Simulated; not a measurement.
# Ba2Ru2F12O, a composed functional: a self-consistent calculation at fixed positions

Program: an electronic-structure code (development build), plane waves with its own PAW datasets. The cell is a crystal's, with a point defect. It was generated, and needn't be a real material.

## Input

Lengths are in Å, energies in eV and positions fractional. Keys for the starting density, mixing and convergence are left out.

```yaml
crystal:
  lattice:
    - [3.755962, 5.416336, 0.026328]
    - [3.803608, -5.448454, 0.131683]
    - [-0.112454, 0.050545, -5.018112]
  atoms:
    - { symbol: Ba, position: [0.239118, 0.76094, 0.51445] }
    - { symbol: Ba, position: [0.774507, 0.252763, 0.462965] }
    - { symbol: Ru, position: [0.212982, 0.244717, 0.001612] }
    - { symbol: Ru, position: [0.746106, 0.75364, 0.033225] }
    - { symbol: F, position: [0.405221, 0.598243, 0.858938] }
    - { symbol: F, position: [0.069261, 0.933739, 0.839957] }
    - { symbol: F, position: [0.562518, 0.407179, 0.137803] }
    - { symbol: F, position: [0.901576, 0.059776, 0.161684] }
    - { symbol: F, position: [0.639313, 0.924571, 0.738011] }
    - { symbol: F, position: [0.812797, 0.547858, 0.747844] }
    - { symbol: F, position: [0.93173, 0.682038, 0.217288] }
    - { symbol: F, position: [0.585976, 0.818434, 0.246702] }
    - { symbol: F, position: [0.293764, 0.052389, 0.276794] }
    - { symbol: F, position: [0.196944, 0.404795, 0.250645] }
    - { symbol: F, position: [0.026475, 0.325523, 0.761425] }
    - { symbol: F, position: [0.446315, 0.199537, 0.769482] }
    - { symbol: O, position: [0.796183, 0.787761, 0.564683] }
kpoints:
  mp_grid: { grid: [3, 3, 4], shift: [0.5, 0.5, 0.0] }
magnetization:
  spin_polarized: false
scf:
  occupations: { method: fermi_dirac }
  lower_state_search: "off"
hamiltonian:
  pseudopotentials: { kind: paw }
  xc:
    exchange: { pbe: { weight: 1.0, kappa: 1.145, mu: 0.2058 } }
    correlation: pbesol
basis:
  ecutwfc: 420
```

## Result

- Free energy: -33939.9527 eV per cell, -1996.4678 eV per atom (its zero depends on the PAW datasets)
- Energy extrapolated to zero smearing: -33939.7116 eV per cell
- Valence electrons: 142
- k-points at the start of the run: 19
- Spin: not polarised

Electrons near each atom are the smooth valence density's integral over a sphere (radii in Å: Ba 1.40, Ru 1.40, F 0.96, O 0.95). The spheres may overlap, only waves up to 11 Å⁻¹ are summed, and the values aren't ionic charges.

| Atom | Electrons |
|---|---|
| Ba 1 | 7.52 |
| Ba 2 | 7.63 |
| Ru 3 | 16.04 |
| Ru 4 | 16.39 |
| F 5 | 6.70 |
| F 6 | 6.73 |
| F 7 | 6.69 |
| F 8 | 6.78 |
| F 9 | 6.68 |
| F 10 | 6.73 |
| F 11 | 6.87 |
| F 12 | 6.94 |
| F 13 | 6.74 |
| F 14 | 6.96 |
| F 15 | 6.81 |
| F 16 | 6.69 |
| O 17 | 5.34 |

Long-wave Fourier components of the smooth valence density, as its integral over the cell times exp(-iG·r), in electrons:

| h k l | d, Å | Re | Im |
|---|---|---|---|
| 0 1 0 | 6.225 | 3.16 | 4.70 |
| 1 0 0 | 6.179 | 4.97 | 6.89 |
| 1 -1 0 | 5.431 | 30.7 | 3.28 |
| 0 0 1 | 5.014 | 23.7 | -1.15 |
| 0 1 -1 | 3.997 | -4.46 | -2.51 |
| 1 0 -1 | 3.940 | 1.44 | -2.98 |
| 1 0 1 | 3.848 | -1.67 | -3.99 |
| 0 1 1 | 3.819 | -1.32 | -6.06 |
| 1 1 0 | 3.777 | -26.6 | -2.20 |
| 1 -1 1 | 3.720 | 34.2 | -3.54 |
| 1 -1 -1 | 3.649 | 32.6 | 8.93 |
| 1 -2 0 | 3.275 | 2.56 | -3.96 |
| 2 -1 0 | 3.255 | 2.39 | 1.39 |
| 0 2 0 | 3.113 | -19.5 | 6.90 |

This state isn't known to be the ground state.
